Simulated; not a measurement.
# H8Na2Ga2, a composed functional: a self-consistent calculation at fixed positions

Program: an electronic-structure code (development build), plane waves with its own PAW datasets. The cell is strained, with displaced atoms. It was generated, and needn't be a real material.

## Input

Lengths are in Å, energies in eV and positions fractional. Keys for the starting density, mixing and convergence are left out.

```yaml
crystal:
  lattice:
    - [3.354216, 3.16947, 0.107877]
    - [3.42308, -3.244375, 0.041853]
    - [-0.150193, -0.072038, -7.078225]
  atoms:
    - { symbol: H, position: [0.207219, 0.206526, 0.751961] }
    - { symbol: H, position: [0.803691, 0.813639, 0.26521] }
    - { symbol: H, position: [0.208947, 0.177266, 0.25949] }
    - { symbol: H, position: [0.823242, 0.831302, 0.744604] }
    - { symbol: H, position: [0.693663, 0.287812, 0.582431] }
    - { symbol: H, position: [0.284656, 0.690179, 0.066272] }
    - { symbol: H, position: [0.310833, 0.677706, 0.417751] }
    - { symbol: H, position: [0.692021, 0.285573, 0.923899] }
    - { symbol: Na, position: [0.357796, 0.647017, 0.767876] }
    - { symbol: Na, position: [0.666574, 0.361805, 0.244449] }
    - { symbol: Ga, position: [0.835673, 0.158721, 0.759878] }
    - { symbol: Ga, position: [0.158877, 0.837333, 0.232914] }
kpoints:
  mp_grid: { grid: [4, 4, 3], shift: [0.0, 0.0, 0.5] }
magnetization:
  spin_polarized: false
scf:
  occupations: { method: fermi_dirac }
  lower_state_search: "off"
hamiltonian:
  pseudopotentials: { kind: paw }
  xc:
    exchange: { pbe: { weight: 1.0, kappa: 0.87, mu: 0.1674 } }
    correlation: { pbe: { weight: 1.0, beta: 0.041 } }
basis:
  ecutwfc: 420
```

## Result

- Free energy: -10626.1665 eV per cell, -885.5139 eV per atom (its zero depends on the PAW datasets)
- Energy extrapolated to zero smearing: -10626.1665 eV per cell
- Valence electrons: 52
- k-points at the start of the run: 26
- Spin: not polarised

Electrons near each atom are the smooth valence density's integral over a sphere (radii in Å: H 0.66, Na 1.40, Ga 1.40). The spheres may overlap, only waves up to 11 Å⁻¹ are summed, and the values aren't ionic charges.

| Atom | Electrons |
|---|---|
| H 1 | 0.64 |
| H 2 | 0.66 |
| H 3 | 0.66 |
| H 4 | 0.70 |
| H 5 | 0.71 |
| H 6 | 0.73 |
| H 7 | 0.67 |
| H 8 | 0.74 |
| Na 9 | 8.22 |
| Na 10 | 8.22 |
| Ga 11 | 12.70 |
| Ga 12 | 12.54 |

Long-wave Fourier components of the smooth valence density, as the integral over the cell of the density times exp(-iG·r), in electrons:

| h k l | d, Å | Re | Im |
|---|---|---|---|
| 0 0 1 | 7.072 | 3.08 | 0.07 |
| 0 1 0 | 4.709 | 2.41 | 0.23 |
| 1 0 0 | 4.604 | 2.91 | 0.72 |
| 0 1 -1 | 3.946 | -7.42 | 0.19 |
| 1 0 -1 | 3.940 | 7.29 | 0.18 |
| 0 1 1 | 3.893 | 7.85 | 1.46 |
| 1 0 1 | 3.782 | -6.45 | -1.99 |
| 0 0 2 | 3.536 | -34.6 | 0.49 |
| 1 1 0 | 3.386 | 33.8 | -0.22 |
| 1 -1 0 | 3.206 | -11.5 | 0.24 |
| 1 1 -1 | 3.107 | 4.01 | -0.17 |
| 1 1 1 | 3.003 | 1.31 | 0.20 |
| 1 -1 -1 | 2.943 | 26.8 | -0.43 |
| 1 -1 1 | 2.897 | -28.9 | 0.50 |

This state isn't known to be the ground state.
